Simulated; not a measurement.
# Rh4C8Ce4, PBE: a self-consistent calculation at fixed positions

Program: an electronic-structure code (development build), plane waves with its own PAW datasets. The cell is strained, with displaced atoms. It was generated, and needn't be a real material.

## Input

Lengths are in Å, energies in eV and positions fractional. Keys for the starting density, mixing and convergence are left out.

```yaml
crystal:
  lattice:
    - [3.928095, -0.039183, -0.00394]
    - [-0.039183, 3.986464, 0.052147]
    - [-0.015319, 0.20277, 15.36927]
  atoms:
    - { symbol: Rh, position: [0.143561, 0.192329, 0.582273] }
    - { symbol: Rh, position: [0.873373, 0.16392, 0.334758] }
    - { symbol: Rh, position: [0.850938, 0.865605, 0.085642] }
    - { symbol: Rh, position: [0.142525, 0.841499, 0.84136] }
    - { symbol: C, position: [0.140458, 0.126999, 0.472377] }
    - { symbol: C, position: [0.875023, 0.146682, 0.203821] }
    - { symbol: C, position: [0.891477, 0.838285, 0.954977] }
    - { symbol: C, position: [0.192347, 0.888946, 0.708032] }
    - { symbol: C, position: [0.186645, 0.642131, 0.645154] }
    - { symbol: C, position: [0.375276, 0.102727, 0.388204] }
    - { symbol: C, position: [0.871827, 0.337461, 0.129675] }
    - { symbol: C, position: [0.64689, 0.820145, 0.876863] }
    - { symbol: Ce, position: [0.321112, 0.359645, 0.995552] }
    - { symbol: Ce, position: [0.661841, 0.329727, 0.754011] }
    - { symbol: Ce, position: [0.627951, 0.667659, 0.511045] }
    - { symbol: Ce, position: [0.304897, 0.649388, 0.243779] }
kpoints:
  mp_grid: { grid: [5, 5, 2], shift: [0.5, 0.0, 0.0] }
magnetization:
  spin_polarized: false
scf:
  occupations: { method: fermi_dirac }
  lower_state_search: "off"
hamiltonian:
  pseudopotentials: { kind: paw }
  xc: pbe
basis:
  ecutwfc: 420
```

## Result

- Free energy: -53922.8954 eV per cell, -3370.1810 eV per atom (its zero depends on the PAW datasets)
- Energy extrapolated to zero smearing: -53922.4797 eV per cell
- Valence electrons: 148
- k-points at the start of the run: 26
- Spin: not polarised

Electrons near each atom are the smooth valence density's integral over a sphere (radii in Å: Rh 1.40, C 1.06, Ce 1.40). The spheres may overlap, only waves up to 11 Å⁻¹ are summed, and the values aren't ionic charges.

| Atom | Electrons |
|---|---|
| Rh 1 | 17.05 |
| Rh 2 | 16.54 |
| Rh 3 | 16.71 |
| Rh 4 | 16.90 |
| C 5 | 4.21 |
| C 6 | 4.26 |
| C 7 | 4.04 |
| C 8 | 4.11 |
| C 9 | 4.08 |
| C 10 | 3.78 |
| C 11 | 4.24 |
| C 12 | 4.00 |
| Ce 13 | 9.33 |
| Ce 14 | 9.34 |
| Ce 15 | 9.35 |
| Ce 16 | 9.32 |

Long-wave Fourier components of the smooth valence density, as its integral over the cell times exp(-iG·r), in electrons:

| h k l | d, Å | Re | Im |
|---|---|---|---|
| 0 0 1 | 15.365 | 1.28 | 1.35 |
| 0 0 2 | 7.683 | 1.25 | -0.90 |
| 0 0 3 | 5.122 | -3.13 | 3.55 |
| 0 1 0 | 3.985 | 19.9 | -1.85 |
| 1 0 0 | 3.928 | 26.0 | -3.80 |
| 0 1 1 | 3.882 | -7.20 | 20.8 |
| 0 0 4 | 3.841 | -7.65 | -30.6 |
| 0 1 -1 | 3.833 | 9.63 | 24.6 |
| 1 0 -1 | 3.807 | -16.3 | 12.0 |
| 1 0 1 | 3.804 | 21.6 | 4.51 |
| 0 1 2 | 3.576 | -1.73 | 7.12 |
| 0 1 -2 | 3.500 | 3.06 | -6.64 |
| 1 0 -2 | 3.499 | -1.76 | 3.47 |
| 1 0 2 | 3.495 | -0.72 | -5.12 |

This state isn't known to be the ground state.
